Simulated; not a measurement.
# F8Cs2As2, a composed functional: a self-consistent calculation at fixed positions

Program: an electronic-structure code (development build), plane waves with its own PAW datasets. The cell is a slab in vacuum. It was generated, and needn't be a real material.

## Input

Lengths are in Å, energies in eV and positions fractional. Keys for the starting density, mixing and convergence are left out.

```yaml
crystal:
  lattice:
    - [4.873429, 0.0, 0.0]
    - [-0.014221, -8.456837, 0.0]
    - [0.0, 0.0, 22.56488262]
  atoms:
    - { symbol: F, position: [0.046196, 0.596053, 0.46319469] }
    - { symbol: F, position: [0.526843, 0.23738, 0.4408174] }
    - { symbol: Cs, position: [0.26925, 0.517226, 0.62039334] }
    - { symbol: Cs, position: [0.679332, 0.007413, 0.56343939] }
    - { symbol: F, position: [0.65369, 0.779493, 0.45082064] }
    - { symbol: F, position: [0.135968, 0.033014, 0.45692112] }
    - { symbol: As, position: [0.706284, 0.580385, 0.4754113] }
    - { symbol: As, position: [0.157053, 0.251235, 0.44937639] }
    - { symbol: F, position: [0.680618, 0.665684, 0.54333969] }
    - { symbol: F, position: [0.187293, 0.889672, 0.62330848] }
    - { symbol: F, position: [0.727258, 0.56571, 0.37669152] }
    - { symbol: F, position: [0.257547, 0.235279, 0.5226988] }
kpoints:
  mp_grid: { grid: [4, 2, 1], shift: [0.5, 0.5, 0.0] }
magnetization:
  spin_polarized: false
scf:
  occupations: { method: fermi_dirac, width: 0.0561 }
  lower_state_search: "off"
hamiltonian:
  pseudopotentials: { kind: paw }
  xc: { exchange: r2scan, correlation: pbe }
efield:
  axis: 3
  dipole_correction: true
basis:
  ecutwfc: 500
```

## Result

- Free energy: -27579.0021 eV per cell, -2298.2502 eV per atom (its zero depends on the PAW datasets)
- Energy extrapolated to zero smearing: -27579.0021 eV per cell
- Valence electrons: 104
- k-points at the start of the run: 4
- Spin: not polarised

Electrons near each atom are the smooth valence density's integral over a sphere (radii in Å: F 0.96, Cs 1.40, As 1.40). The spheres may overlap, only waves up to 11 Å⁻¹ are summed, and the values aren't ionic charges.

| Atom | Electrons |
|---|---|
| F 1 | 6.82 |
| F 2 | 6.74 |
| Cs 3 | 6.68 |
| Cs 4 | 6.70 |
| F 5 | 6.76 |
| F 6 | 6.71 |
| As 7 | 15.68 |
| As 8 | 14.76 |
| F 9 | 6.87 |
| F 10 | 6.69 |
| F 11 | 6.64 |
| F 12 | 6.83 |

Long-wave Fourier components of the smooth valence density, as the integral over the cell of the density times exp(-iG·r), in electrons:

| h k l | d, Å | Re | Im |
|---|---|---|---|
| 0 0 1 | 22.565 | -93.5 | -3.02 |
| 0 0 2 | 11.282 | 67.0 | 8.87 |
| 0 1 0 | 8.457 | -12.9 | 2.51 |
| 0 1 1 | 7.919 | 5.70 | 5.69 |
| 0 1 -1 | 7.919 | 16.4 | -7.07 |
| 0 0 3 | 7.522 | -36.2 | -17.8 |
| 0 1 2 | 6.767 | 1.86 | -13.5 |
| 0 1 -2 | 6.767 | -16.0 | 6.67 |
| 0 0 4 | 5.641 | 12.6 | 26.9 |
| 0 1 3 | 5.620 | -5.98 | 16.3 |
| 0 1 -3 | 5.620 | 13.5 | -3.13 |
| 1 0 0 | 4.873 | -0.87 | 0.63 |
| 1 0 1 | 4.764 | 9.95 | -2.13 |
| 1 0 -1 | 4.764 | -8.29 | -1.43 |

This state isn't known to be the ground state.
